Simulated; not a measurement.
# InAg, a composed functional: a self-consistent calculation at fixed positions

Program: an electronic-structure code (development build), plane waves with its own PAW datasets. The cell is a known structure type with other elements put in, at an estimated volume. It was generated, and needn't be a real material.

## Input

Lengths are in Å, energies in eV and positions fractional. Keys for the starting density, mixing and convergence are left out.

```yaml
crystal:
  lattice:
    - [3.389698, 0.0, 0.0]
    - [-1.694849, 2.935572, 0.0]
    - [-1.694849, 0.978524, 4.165315]
  atoms:
    - { symbol: In, position: [0.5, 0.5, 0.5] }
    - { symbol: Ag, position: [0.0, 0.0, 0.0] }
kpoints:
  mp_grid: { grid: [4, 4, 3], shift: [0, 0, 0] }
magnetization:
  spin_polarized: false
scf:
  occupations: { method: fermi_dirac }
hamiltonian:
  pseudopotentials: { kind: paw }
  xc:
    exchange: pbe
    correlation: pbe
    exx: { coeff: 0.419, omega: 0.205 }
basis:
  ecutwfc: 420
```

## Result

The hybrid ran on the mesh above. Its free energy and density were then corrected to a 6×6×4 mesh, by adding the change that a PBE run showed between the two meshes.

- Free energy: -13200.2827 eV per cell, -6600.1413 eV per atom (its zero depends on the PAW datasets)
- Valence electrons: 32
- k-points at the start of the run: 17
- Spin: not polarised

Electrons near each atom are the smooth valence density's integral over a sphere (radii in Å: In 1.40, Ag 1.40). The spheres may overlap, only waves up to 11 Å⁻¹ are summed, and the values aren't ionic charges.

| Atom | Electrons |
|---|---|
| In 1 | 11.46 |
| Ag 2 | 18.14 |

Long-wave Fourier components of the smooth valence density, as its integral over the cell times exp(-iG·r), in electrons:

| h k l | d, Å | Re | Im |
|---|---|---|---|
| 0 0 1 | 4.165 | 5.73 | 0.00 |
| 0 1 0 | 2.858 | 4.97 | 0.00 |
| 1 0 0 | 2.858 | 4.97 | 0.00 |
| 1 -1 -1 | 2.858 | 4.97 | 0.00 |
| 0 1 1 | 2.657 | 18.2 | 0.00 |
| 1 0 -1 | 2.657 | 18.2 | 0.00 |
| 1 -1 0 | 2.657 | 18.2 | 0.00 |
| 0 1 -1 | 2.139 | 14.4 | 0.00 |
| 1 -1 -2 | 2.139 | 14.4 | 0.00 |
| 1 0 1 | 2.139 | 14.4 | 0.00 |
| 0 0 2 | 2.083 | 13.9 | 0.00 |
| 0 1 2 | 1.903 | 3.37 | 0.00 |
| 1 0 -2 | 1.903 | 3.37 | 0.00 |
| 1 -1 1 | 1.903 | 3.38 | 0.00 |

This state isn't known to be the ground state.
